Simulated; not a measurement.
# Se2I4Pt2, PBE: a self-consistent calculation at fixed positions

Program: an electronic-structure code (development build), plane waves with its own PAW datasets. The cell is a known structure type with other elements put in, then strained and with its atoms displaced. It was generated, and needn't be a real material.

## Input

Lengths are in Å, energies in eV and positions fractional. Keys for the starting density, mixing and convergence are left out.

```yaml
crystal:
  lattice:
    - [0.004477, 3.944498, 0.022209]
    - [8.209203, -1.963381, 0.009038]
    - [2.100698, -0.039112, -7.80725]
  atoms:
    - { symbol: Se, position: [0.014874, 0.002598, 0.706253] }
    - { symbol: Se, position: [0.994438, 0.000885, 0.295346] }
    - { symbol: I, position: [0.123766, 0.248702, 0.935164] }
    - { symbol: I, position: [0.873456, 0.741347, 0.066981] }
    - { symbol: I, position: [0.153185, 0.307818, 0.41098] }
    - { symbol: I, position: [0.852997, 0.685889, 0.588908] }
    - { symbol: Pt, position: [0.499487, 0.989796, 0.708317] }
    - { symbol: Pt, position: [0.499151, 0.004256, 0.293719] }
kpoints:
  mp_grid: { grid: [5, 3, 3], shift: [0.5, 0.0, 0.0] }
magnetization:
  spin_polarized: false
scf:
  occupations: { method: fermi_dirac }
  lower_state_search: "off"
hamiltonian:
  pseudopotentials: { kind: paw }
  xc: pbe
basis:
  ecutwfc: 420
```

## Result

- Free energy: -66024.9711 eV per cell, -8253.1214 eV per atom (its zero depends on the PAW datasets)
- Energy extrapolated to zero smearing: -66024.8624 eV per cell
- Valence electrons: 136
- k-points at the start of the run: 23
- Spin: not polarised

Electrons near each atom are the smooth valence density's integral over a sphere (radii in Å: Se 1.40, I 1.40, Pt 1.40). The spheres may overlap, only waves up to 11 Å⁻¹ are summed, and the values aren't ionic charges.

| Atom | Electrons |
|---|---|
| Se 1 | 16.72 |
| Se 2 | 16.73 |
| I 3 | 14.99 |
| I 4 | 14.98 |
| I 5 | 14.99 |
| I 6 | 14.98 |
| Pt 7 | 18.02 |
| Pt 8 | 18.03 |

Long-wave Fourier components of the smooth valence density, as its integral over the cell times exp(-iG·r), in electrons:

| h k l | d, Å | Re | Im |
|---|---|---|---|
| 0 1 0 | 7.935 | 50.6 | 0.05 |
| 0 0 1 | 7.812 | -14.8 | -0.10 |
| 0 1 1 | 6.460 | -11.5 | 0.17 |
| 0 1 -1 | 4.964 | -3.61 | -0.13 |
| 0 2 1 | 3.974 | -14.8 | -0.42 |
| 0 2 0 | 3.967 | 9.06 | -1.81 |
| 0 1 2 | 3.928 | -9.10 | 0.96 |
| 0 0 2 | 3.906 | -16.4 | 0.29 |
| 1 0 0 | 3.832 | 29.3 | -0.94 |
| 1 -1 0 | 3.823 | 27.6 | -0.98 |
| 1 -1 -1 | 3.537 | 0.47 | 0.52 |
| 1 0 1 | 3.513 | 1.71 | 0.61 |
| 1 0 -1 | 3.373 | 5.11 | 0.41 |
| 1 -1 1 | 3.340 | 7.75 | -0.20 |

This state isn't known to be the ground state.
